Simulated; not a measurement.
# I2F2Cl2, PBE: a self-consistent calculation at fixed positions

Program: an electronic-structure code (development build), plane waves with its own PAW datasets. The cell is a known structure type with other elements put in, at an estimated volume. It was generated, and needn't be a real material.

## Input

Lengths are in Å, energies in eV and positions fractional. Keys for the starting density, mixing and convergence are left out.

```yaml
crystal:
  lattice:
    - [4.073719, 0.0, 0.0]
    - [0.0, 3.633045, 0.0]
    - [0.0, 0.0, 8.701803]
  atoms:
    - { symbol: I, position: [0.0, 0.5, 0.113] }
    - { symbol: I, position: [0.5, 0.0, 0.887] }
    - { symbol: F, position: [0.0, 0.0, 0.98] }
    - { symbol: F, position: [0.5, 0.5, 0.02] }
    - { symbol: Cl, position: [0.0, 0.0, 0.336] }
    - { symbol: Cl, position: [0.5, 0.5, 0.664] }
kpoints:
  mp_grid: { grid: [5, 5, 2], shift: [0.0, 0.0, 0.5] }
magnetization:
  spin_polarized: false
scf:
  occupations: { method: fermi_dirac, width: 0.0476 }
  lower_state_search: "off"
hamiltonian:
  pseudopotentials: { kind: paw }
  xc: pbe
basis:
  ecutwfc: 420
```

## Result

- Free energy: -18789.9189 eV per cell, -3131.6531 eV per atom (its zero depends on the PAW datasets)
- Energy extrapolated to zero smearing: -18789.8962 eV per cell
- Valence electrons: 62
- k-points at the start of the run: 9
- Spin: not polarised

Electrons near each atom are the smooth valence density's integral over a sphere (radii in Å: I 1.40, F 0.96, Cl 1.28). The spheres may overlap, only waves up to 11 Å⁻¹ are summed, and the values aren't ionic charges.

| Atom | Electrons |
|---|---|
| I 1 | 15.23 |
| I 2 | 15.23 |
| F 3 | 6.82 |
| F 4 | 6.82 |
| Cl 5 | 6.13 |
| Cl 6 | 6.13 |

Long-wave Fourier components of the smooth valence density, as its integral over the cell times exp(-iG·r), in electrons:

| h k l | d, Å | Re | Im |
|---|---|---|---|
| 0 0 1 | 8.702 | 30.5 | 0.00 |
| 0 0 2 | 4.351 | 10.9 | 0.00 |
| 1 0 1 | 3.689 | 0.00 | -21.2 |
| 1 0 -1 | 3.689 | 0.00 | 21.2 |
| 0 1 1 | 3.353 | 0.00 | 8.82 |
| 0 1 -1 | 3.353 | 0.00 | -8.82 |
| 1 0 2 | 2.974 | 0.00 | -11.0 |
| 1 0 -2 | 2.974 | 0.00 | 11.0 |
| 0 0 3 | 2.901 | 6.15 | 0.00 |
| 0 1 2 | 2.789 | 0.00 | 26.8 |
| 0 1 -2 | 2.789 | 0.00 | -26.8 |
| 1 1 0 | 2.711 | -2.40 | 0.00 |
| 1 -1 0 | 2.711 | -2.40 | 0.00 |
| 1 1 1 | 2.589 | -6.33 | 0.00 |

This state isn't known to be the ground state.
